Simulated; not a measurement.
# Pr2Sn6, r2SCAN +U: a self-consistent calculation at fixed positions

Program: an electronic-structure code (development build), plane waves with its own PAW datasets. The cell matches entry 1537948 of the Crystallography Open Database, at 1.012 times its volume per atom.

## Input

Lengths are in Å, energies in eV and positions fractional. Keys for the starting density, mixing and convergence are left out.

```yaml
crystal:
  lattice:
    - [4.73524672, 0.0, 4.73524672]
    - [0.0, 4.73524672, 0.0]
    - [4.73524672, 0.0, -4.73524672]
  atoms:
    - { symbol: Pr, position: [0.0, 0.0, 0.0], spin: 2.0 }
    - { symbol: Pr, position: [0.5, 0.0, 0.5], spin: 2.0 }
    - { symbol: Sn, position: [0.25, 0.5, 0.75] }
    - { symbol: Sn, position: [0.75, 0.5, 0.25] }
    - { symbol: Sn, position: [0.0, 0.0, 0.5] }
    - { symbol: Sn, position: [0.5, 0.0, 0.0] }
    - { symbol: Sn, position: [0.25, 0.5, 0.25] }
    - { symbol: Sn, position: [0.75, 0.5, 0.75] }
kpoints:
  mp_grid: { grid: [3, 4, 3], shift: [0.0, 0.5, 0.0] }
magnetization:
  spin_polarized: true
scf:
  occupations: { method: gaussian, width: 0.1082 }
hamiltonian:
  pseudopotentials: { kind: paw }
  xc: r2scan
  hubbard:
    projectors: all-electron-ortho-atomic
    sites: [{ species: Pr, l: f, u_eff: 2.85 }]
basis:
  ecutwfc: 500
```

## Result

- Free energy: -50132.9071 eV per cell, -6266.6134 eV per atom (its zero depends on the PAW datasets)
- Energy extrapolated to zero smearing: -50132.8936 eV per cell
- Valence electrons: 110
- k-points at the start of the run: 18 (the crystal's symmetry wasn't imposed)
- Spin: collinear
- Total spin moment of the cell: about 4.4 μB

Electrons near each atom are the smooth valence density's integral over a sphere (radii in Å: Pr 1.40, Sn 1.40). The spheres may overlap, only waves up to 11 Å⁻¹ are summed, and the values aren't ionic charges. The spin moments are the program's own, from other spheres that don't overlap.

| Atom | Electrons | Spin moment, μB |
|---|---|---|
| Pr 1 | 10.42 | 2.11 |
| Pr 2 | 10.42 | 2.11 |
| Sn 3 | 12.23 | 0.01 |
| Sn 4 | 12.23 | 0.01 |
| Sn 5 | 12.23 | -0.02 |
| Sn 6 | 12.23 | -0.02 |
| Sn 7 | 12.23 | 0.02 |
| Sn 8 | 12.23 | 0.02 |

Long-wave Fourier components of the smooth valence density, as its integral over the cell times exp(-iG·r), in electrons:

| h k l | d, Å | Re | Im |
|---|---|---|---|
| 0 1 0 | 4.735 | -4.10 | 0.00 |
| 1 0 1 | 4.735 | -4.11 | 0.00 |
| 1 0 -1 | 4.735 | -4.12 | 0.00 |
| 0 0 2 | 3.348 | -5.12 | 0.00 |
| 1 1 1 | 3.348 | -5.13 | 0.00 |
| 1 1 -1 | 3.348 | -5.14 | 0.00 |
| 1 -1 1 | 3.348 | -5.13 | 0.00 |
| 1 -1 -1 | 3.348 | -5.14 | 0.00 |
| 2 0 0 | 3.348 | -5.12 | 0.00 |
| 0 1 2 | 2.734 | 54.4 | 0.00 |
| 0 1 -2 | 2.734 | 54.4 | 0.00 |
| 2 1 0 | 2.734 | 54.4 | 0.00 |
| 2 -1 0 | 2.734 | 54.4 | 0.00 |
| 0 2 0 | 2.368 | 45.9 | 0.00 |

A later search on this cell and these settings reached a lower state, so the state above isn't the ground state. An open f shell has many self-consistent states, and a run often ends in a higher one.
